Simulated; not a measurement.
# Hg2, r2SCAN: a self-consistent calculation at fixed positions

Program: an electronic-structure code (development build), plane waves with its own PAW datasets. The system is an isolated atom, molecule or cluster in a periodic box.

## Input

Lengths are in Å, energies in eV and positions fractional. Keys for the starting density, mixing and convergence are left out.

```yaml
crystal:
  lattice:
    - [10.759846, 0.0, 0.0]
    - [0.0, 12.094586, 0.0]
    - [0.0, 0.0, 11.537385]
  atoms:
    - { symbol: Hg, position: [0.097485, 0.971566, 0.731228] }
    - { symbol: Hg, position: [0.111299, 0.836157, 0.544983] }
kpoints:
  mp_grid: { grid: [1, 1, 1], shift: [0.0, 0.0, 0.0] }
magnetization:
  spin_polarized: false
scf:
  occupations: { method: fermi_dirac }
  lower_state_search: "off"
hamiltonian:
  pseudopotentials: { kind: paw }
  xc: r2scan
basis:
  ecutwfc: 500
```

## Result

- Free energy: -27654.5460 eV per cell, -13827.2730 eV per atom (its zero depends on the PAW datasets)
- Energy extrapolated to zero smearing: -27654.5460 eV per cell
- Valence electrons: 40
- k-points at the start of the run: 1
- Spin: not polarised

Electrons near each atom are the smooth valence density's integral over a sphere (radii in Å: Hg 1.40). The spheres may overlap, only waves up to 11 Å⁻¹ are summed, and the values aren't ionic charges.

| Atom | Electrons |
|---|---|
| Hg 1 | 18.56 |
| Hg 2 | 18.55 |

Long-wave Fourier components of the smooth valence density, as its integral over the cell times exp(-iG·r), in electrons:

| h k l | d, Å | Re | Im |
|---|---|---|---|
| 0 1 0 | 12.095 | 29.0 | 20.0 |
| 0 0 1 | 11.537 | -20.8 | 24.5 |
| 1 0 0 | 10.760 | 30.4 | -23.4 |
| 0 1 1 | 8.348 | -19.1 | 5.15 |
| 0 1 -1 | 8.348 | -3.65 | -36.7 |
| 1 1 0 | 8.039 | 34.5 | -1.79 |
| 1 -1 0 | 8.039 | 10.1 | -31.6 |
| 1 0 1 | 7.869 | -1.50 | 31.7 |
| 1 0 -1 | 7.869 | -29.3 | -6.30 |
| 1 1 1 | 6.596 | -12.3 | 16.2 |
| 1 1 -1 | 6.596 | -24.1 | -25.7 |
| 1 -1 1 | 6.596 | 18.9 | 30.3 |
| 1 -1 -1 | 6.596 | -16.3 | 6.76 |
| 0 2 0 | 6.047 | 8.23 | 21.7 |

This state isn't known to be the ground state.
